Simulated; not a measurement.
# F4Yb4O16, PBE: a self-consistent calculation at fixed positions

Program: an electronic-structure code (development build), plane waves with its own PAW datasets. The cell is disordered. It was generated, and needn't be a real material.

## Input

Lengths are in Å, energies in eV and positions fractional. Keys for the starting density, mixing and convergence are left out.

```yaml
crystal:
  lattice:
    - [8.070686, -0.816228, -1.070537]
    - [-0.826541, 5.059758, 0.204779]
    - [-0.638124, 0.267596, 7.574718]
  atoms:
    - { symbol: F, position: [0.861831, 0.886021, 0.004628] }
    - { symbol: F, position: [0.262254, 0.599006, 0.413627] }
    - { symbol: F, position: [0.054981, 0.411521, 0.425081] }
    - { symbol: F, position: [0.057052, 0.802146, 0.695206] }
    - { symbol: Yb, position: [0.607659, 0.314255, 0.629553] }
    - { symbol: Yb, position: [0.274207, 0.181294, 0.888006] }
    - { symbol: Yb, position: [0.445028, 0.712452, 0.180252] }
    - { symbol: Yb, position: [0.103613, 0.973076, 0.30534] }
    - { symbol: O, position: [0.856515, 0.757167, 0.548539] }
    - { symbol: O, position: [0.880957, 0.172463, 0.517465] }
    - { symbol: O, position: [0.93661, 0.599242, 0.865735] }
    - { symbol: O, position: [0.047804, 0.335818, 0.032941] }
    - { symbol: O, position: [0.770562, 0.726119, 0.194806] }
    - { symbol: O, position: [0.855483, 0.51087, 0.383848] }
    - { symbol: O, position: [0.274514, 0.333098, 0.555403] }
    - { symbol: O, position: [0.820378, 0.208058, 0.036208] }
    - { symbol: O, position: [0.022079, 0.419501, 0.691334] }
    - { symbol: O, position: [0.199279, 0.665344, 0.606322] }
    - { symbol: O, position: [0.666428, 0.845783, 0.590781] }
    - { symbol: O, position: [0.394489, 0.769118, 0.787561] }
    - { symbol: O, position: [0.464141, 0.208448, 0.276035] }
    - { symbol: O, position: [0.599257, 0.182422, 0.036027] }
    - { symbol: O, position: [0.174497, 0.639794, 0.882941] }
    - { symbol: O, position: [0.889985, 0.161381, 0.825196] }
kpoints:
  mp_grid: { grid: [3, 4, 3], shift: [0.5, 0.5, 0.0] }
magnetization:
  spin_polarized: false
scf:
  occupations: { method: methfessel_paxton, width: 0.0766 }
  lower_state_search: "off"
hamiltonian:
  pseudopotentials: { kind: paw }
  xc: pbe
basis:
  ecutwfc: 420
```

## Result

- Free energy: -67430.1253 eV per cell, -2809.5886 eV per atom (its zero depends on the PAW datasets)
- Energy extrapolated to zero smearing: -67430.1271 eV per cell
- Valence electrons: 220
- k-points at the start of the run: 18
- Spin: not polarised

Electrons near each atom are the smooth valence density's integral over a sphere (radii in Å: F 0.96, Yb 1.40, O 0.95). The spheres may overlap, only waves up to 11 Å⁻¹ are summed, and the values aren't ionic charges.

| Atom | Electrons |
|---|---|
| F 1 | 6.53 |
| F 2 | 6.72 |
| F 3 | 6.66 |
| F 4 | 6.66 |
| Yb 5 | 21.73 |
| Yb 6 | 21.84 |
| Yb 7 | 21.80 |
| Yb 8 | 21.78 |
| O 9 | 5.28 |
| O 10 | 5.24 |
| O 11 | 5.25 |
| O 12 | 5.38 |
| O 13 | 5.33 |
| O 14 | 5.28 |
| O 15 | 5.45 |
| O 16 | 5.25 |
| O 17 | 5.32 |
| O 18 | 5.33 |
| O 19 | 5.35 |
| O 20 | 5.31 |
| O 21 | 5.41 |
| O 22 | 5.34 |
| O 23 | 5.38 |
| O 24 | 5.28 |

Long-wave Fourier components of the smooth valence density, as its integral over the cell times exp(-iG·r), in electrons:

| h k l | d, Å | Re | Im |
|---|---|---|---|
| 1 0 0 | 7.734 | 13.4 | -20.6 |
| 0 0 1 | 7.422 | -6.11 | 5.39 |
| 1 0 -1 | 5.991 | -2.86 | -12.8 |
| 0 1 0 | 4.948 | -0.21 | -7.32 |
| 1 0 1 | 4.886 | -11.9 | -4.23 |
| 1 -1 0 | 4.742 | 2.37 | -6.72 |
| 1 -1 -1 | 4.311 | -8.27 | 25.6 |
| 0 1 1 | 4.181 | 44.4 | -13.5 |
| 0 1 -1 | 4.056 | -10.6 | 9.67 |
| 2 0 0 | 3.867 | 4.22 | -3.34 |
| 1 1 0 | 3.762 | 13.0 | 1.59 |
| 2 0 -1 | 3.753 | -8.55 | 47.3 |
| 1 -1 1 | 3.741 | 20.9 | -1.21 |
| 0 0 2 | 3.711 | -6.46 | -3.16 |

This state isn't known to be the ground state.
